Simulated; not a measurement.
# Co6MgP4, a composed functional: a self-consistent calculation at fixed positions

Program: an electronic-structure code (development build), plane waves with its own PAW datasets. The cell is a slab in vacuum. It was generated, and needn't be a real material.

## Input

Lengths are in Å, energies in eV and positions fractional. Keys for the starting density, mixing and convergence are left out.

```yaml
crystal:
  lattice:
    - [3.279743, 0.0, 0.0]
    - [0.043224, 6.43495, 0.0]
    - [0.0, 0.0, 21.788587]
  atoms:
    - { symbol: Co, position: [0.986164, 0.872311, 0.55344992] }
    - { symbol: Co, position: [0.034963, 0.06371, 0.43959826] }
    - { symbol: Co, position: [0.984729, 0.684913, 0.4403977] }
    - { symbol: Co, position: [0.455943, 0.385702, 0.45847715] }
    - { symbol: Co, position: [0.507725, 0.073078, 0.60988751] }
    - { symbol: Co, position: [0.524846, 0.683947, 0.60340544] }
    - { symbol: Mg, position: [0.017701, 0.353767, 0.55562871] }
    - { symbol: P, position: [0.490858, 0.888856, 0.39466363] }
    - { symbol: P, position: [0.55279, 0.653337, 0.52012998] }
    - { symbol: P, position: [0.526253, 0.092817, 0.50888747] }
    - { symbol: P, position: [0.968069, 0.351392, 0.39011249] }
kpoints:
  mp_grid: { grid: [6, 3, 1], shift: [0.5, 0.0, 0.0] }
magnetization:
  spin_polarized: false
scf:
  occupations: { method: fermi_dirac }
  lower_state_search: "off"
hamiltonian:
  pseudopotentials: { kind: paw }
  xc: { exchange: rpbe, correlation: lyp }
efield:
  axis: 3
  dipole_correction: true
  amplitude: -0.278
basis:
  ecutwfc: 420
```

## Result

- Free energy: -35752.8439 eV per cell, -3250.2585 eV per atom (its zero depends on the PAW datasets)
- Energy extrapolated to zero smearing: -35752.6447 eV per cell
- Valence electrons: 132
- k-points at the start of the run: 9
- Spin: not polarised

Electrons near each atom are the smooth valence density's integral over a sphere (radii in Å: Co 1.39, Mg 1.40, P 1.39). The spheres may overlap, only waves up to 11 Å⁻¹ are summed, and the values aren't ionic charges.

| Atom | Electrons |
|---|---|
| Co 1 | 17.39 |
| Co 2 | 17.63 |
| Co 3 | 17.11 |
| Co 4 | 17.48 |
| Co 5 | 16.62 |
| Co 6 | 17.20 |
| Mg 7 | 9.23 |
| P 8 | 4.73 |
| P 9 | 6.13 |
| P 10 | 5.34 |
| P 11 | 4.75 |

Long-wave Fourier components of the smooth valence density, as its integral over the cell times exp(-iG·r), in electrons:

| h k l | d, Å | Re | Im |
|---|---|---|---|
| 0 0 1 | 21.789 | -117 | 7.93 |
| 0 0 2 | 10.894 | 77.4 | -10.5 |
| 0 0 3 | 7.263 | -28.9 | 5.01 |
| 0 1 0 | 6.435 | 11.4 | 10.0 |
| 0 1 1 | 6.171 | -14.7 | -2.00 |
| 0 1 -1 | 6.171 | -2.87 | -14.8 |
| 0 1 2 | 5.541 | 12.3 | -6.26 |
| 0 1 -2 | 5.541 | -7.68 | 14.3 |
| 0 0 4 | 5.447 | -12.6 | 7.12 |
| 0 1 3 | 4.816 | -6.13 | 12.3 |
| 0 1 -3 | 4.816 | 16.3 | -8.73 |
| 0 0 5 | 4.358 | 37.1 | -21.0 |
| 0 1 4 | 4.158 | -0.55 | -15.1 |
| 0 1 -4 | 4.158 | -19.9 | 0.73 |

This state isn't known to be the ground state.
